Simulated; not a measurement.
# Lu9S9, PBE: a self-consistent calculation at fixed positions

Program: an electronic-structure code (development build), plane waves with its own PAW datasets. The cell is a slab in vacuum. It was generated, and needn't be a real material.

## Input

Lengths are in Å, energies in eV and positions fractional. Keys for the starting density, mixing and convergence are left out.

```yaml
crystal:
  lattice:
    - [3.888895, 0.0, 0.0]
    - [0.204499, 5.390909, 0.0]
    - [0.0, 0.0, 27.868075]
  atoms:
    - { symbol: Lu, position: [0.748823, 0.74969, 0.035017] }
    - { symbol: Lu, position: [0.274381, 0.265154, 0.098932] }
    - { symbol: Lu, position: [0.728118, 0.785823, 0.173346] }
    - { symbol: Lu, position: [0.271571, 0.270935, 0.233299] }
    - { symbol: Lu, position: [0.767836, 0.786302, 0.300963] }
    - { symbol: Lu, position: [0.334994, 0.236548, 0.375654] }
    - { symbol: Lu, position: [0.765732, 0.812252, 0.447737] }
    - { symbol: Lu, position: [0.278975, 0.27981, 0.504835] }
    - { symbol: Lu, position: [0.596116, 0.772425, 0.585131] }
    - { symbol: S, position: [0.809736, 0.260314, 0.027346] }
    - { symbol: S, position: [0.135114, 0.791492, 0.102624] }
    - { symbol: S, position: [0.761514, 0.281065, 0.167195] }
    - { symbol: S, position: [0.226848, 0.720894, 0.236507] }
    - { symbol: S, position: [0.71108, 0.220708, 0.297643] }
    - { symbol: S, position: [0.293279, 0.760656, 0.378519] }
    - { symbol: S, position: [0.753272, 0.253044, 0.431066] }
    - { symbol: S, position: [0.26397, 0.807703, 0.511264] }
    - { symbol: S, position: [0.692408, 0.28553, 0.587366] }
kpoints:
  mp_grid: { grid: [5, 4, 1], shift: [0.5, 0.0, 0.0] }
magnetization:
  spin_polarized: false
scf:
  occupations: { method: fermi_dirac }
  lower_state_search: "off"
hamiltonian:
  pseudopotentials: { kind: paw }
  xc: pbe
basis:
  ecutwfc: 420
```

## Result

- Free energy: -140736.3033 eV per cell, -7818.6835 eV per atom (its zero depends on the PAW datasets)
- Energy extrapolated to zero smearing: -140736.1336 eV per cell
- Valence electrons: 279
- k-points at the start of the run: 11
- Spin: not polarised

Electrons near each atom are the smooth valence density's integral over a sphere (radii in Å: Lu 1.40, S 1.32). The spheres may overlap, only waves up to 11 Å⁻¹ are summed, and the values aren't ionic charges.

| Atom | Electrons |
|---|---|
| Lu 1 | 22.90 |
| Lu 2 | 22.92 |
| Lu 3 | 23.05 |
| Lu 4 | 23.13 |
| Lu 5 | 23.07 |
| Lu 6 | 23.21 |
| Lu 7 | 23.09 |
| Lu 8 | 22.90 |
| Lu 9 | 22.85 |
| S 10 | 5.35 |
| S 11 | 5.59 |
| S 12 | 5.56 |
| S 13 | 5.65 |
| S 14 | 5.64 |
| S 15 | 5.48 |
| S 16 | 5.74 |
| S 17 | 5.62 |
| S 18 | 5.29 |

Long-wave Fourier components of the smooth valence density, as the integral over the cell of the density times exp(-iG·r), in electrons:

| h k l | d, Å | Re | Im |
|---|---|---|---|
| 0 0 1 | 27.868 | -45.0 | -127 |
| 0 0 2 | 13.934 | 34.2 | -33.6 |
| 0 0 3 | 9.289 | -21.6 | -10.8 |
| 0 0 4 | 6.967 | 9.08 | -27.0 |
| 0 0 5 | 5.574 | 11.5 | -17.1 |
| 0 1 0 | 5.391 | 14.8 | 14.0 |
| 0 1 1 | 5.293 | -17.9 | -5.39 |
| 0 1 -1 | 5.293 | -2.22 | 10.5 |
| 0 1 2 | 5.028 | 14.3 | 14.2 |
| 0 1 -2 | 5.028 | -12.1 | -0.22 |
| 0 1 3 | 4.663 | -15.2 | 10.5 |
| 0 1 -3 | 4.663 | 17.2 | 20.0 |
| 0 0 6 | 4.645 | -14.9 | -12.6 |
| 0 1 4 | 4.264 | 2.41 | 7.96 |

This state isn't known to be the ground state.
